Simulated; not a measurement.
# Re20, r2SCAN: a self-consistent calculation at fixed positions

Program: an electronic-structure code (development build), plane waves with its own PAW datasets. The cell is a slab in vacuum. It was generated, and needn't be a real material.

## Input

Lengths are in Å, energies in eV and positions fractional. Keys for the starting density, mixing and convergence are left out.

```yaml
crystal:
  lattice:
    - [4.141524, 0.0, 0.0]
    - [-2.081277, -3.621908, 0.0]
    - [0.0, 0.0, 70.59589]
  atoms:
    - { symbol: Re, position: [0.042623, 0.997375, 0.070466] }
    - { symbol: Re, position: [0.249095, 0.992302, 0.505995] }
    - { symbol: Re, position: [0.142431, 0.997879, 0.288319] }
    - { symbol: Re, position: [0.367275, 0.004793, 0.724565] }
    - { symbol: Re, position: [0.670615, 0.33521, 0.018046] }
    - { symbol: Re, position: [0.892881, 0.331002, 0.45373] }
    - { symbol: Re, position: [0.456264, 0.665063, 0.235428] }
    - { symbol: Re, position: [0.674138, 0.666936, 0.672118] }
    - { symbol: Re, position: [0.73616, 0.336376, 0.122587] }
    - { symbol: Re, position: [0.935642, 0.334178, 0.559061] }
    - { symbol: Re, position: [0.51655, 0.681976, 0.340468] }
    - { symbol: Re, position: [0.709582, 0.668575, 0.776761] }
    - { symbol: Re, position: [0.868588, 0.330185, 0.418338] }
    - { symbol: Re, position: [0.094367, 0.351205, 0.856326] }
    - { symbol: Re, position: [0.44277, 0.679453, 0.201166] }
    - { symbol: Re, position: [0.655547, 0.672229, 0.636823] }
    - { symbol: Re, position: [0.744296, 0.323971, 0.157271] }
    - { symbol: Re, position: [0.962297, 0.320337, 0.593336] }
    - { symbol: Re, position: [0.528336, 0.66047, 0.375926] }
    - { symbol: Re, position: [0.74028, 0.67033, 0.81181] }
kpoints:
  mp_grid: { grid: [5, 5, 1], shift: [0.5, 0.5, 0.0] }
magnetization:
  spin_polarized: false
scf:
  occupations: { method: fermi_dirac, width: 0.1457 }
  lower_state_search: "off"
hamiltonian:
  pseudopotentials: { kind: paw }
  xc: r2scan
basis:
  ecutwfc: 500
```

## Result

- Free energy: -217473.2479 eV per cell, -10873.6624 eV per atom (its zero depends on the PAW datasets)
- Energy extrapolated to zero smearing: -217470.3230 eV per cell
- Valence electrons: 300
- k-points at the start of the run: 13
- Spin: not polarised

Electrons near each atom are the smooth valence density's integral over a sphere (radii in Å: Re 1.40). The spheres may overlap, only waves up to 11 Å⁻¹ are summed, and the values aren't ionic charges.

| Atom | Electrons |
|---|---|
| Re 1 | 12.80 |
| Re 2 | 12.83 |
| Re 3 | 12.83 |
| Re 4 | 12.82 |
| Re 5 | 12.82 |
| Re 6 | 13.03 |
| Re 7 | 13.10 |
| Re 8 | 13.03 |
| Re 9 | 13.06 |
| Re 10 | 13.10 |
| Re 11 | 13.02 |
| Re 12 | 13.05 |
| Re 13 | 13.01 |
| Re 14 | 12.84 |
| Re 15 | 13.09 |
| Re 16 | 13.02 |
| Re 17 | 13.06 |
| Re 18 | 13.08 |
| Re 19 | 13.01 |
| Re 20 | 13.01 |

Long-wave Fourier components of the smooth valence density, as its integral over the cell times exp(-iG·r), in electrons:

| h k l | d, Å | Re | Im |
|---|---|---|---|
| 0 0 1 | 70.596 | -39.5 | -15.6 |
| 0 0 2 | 35.298 | -28.7 | -25.4 |
| 0 0 3 | 23.532 | -16.7 | -27.2 |
| 0 0 4 | 17.649 | -16.3 | -19.6 |
| 0 0 5 | 14.119 | 31.7 | -17.5 |
| 0 0 6 | 11.766 | 12.3 | -6.03 |
| 0 0 7 | 10.085 | 5.62 | -0.50 |
| 0 0 8 | 8.825 | -0.06 | -0.48 |
| 0 0 9 | 7.844 | 12.9 | -10.7 |
| 0 0 10 | 7.060 | -9.67 | -5.45 |
| 0 0 11 | 6.418 | -7.81 | -8.93 |
| 0 0 12 | 5.883 | -3.12 | -2.15 |
| 0 0 13 | 5.431 | -10.5 | 6.69 |
| 0 0 14 | 5.043 | 59.1 | -30.5 |

This state isn't known to be the ground state.
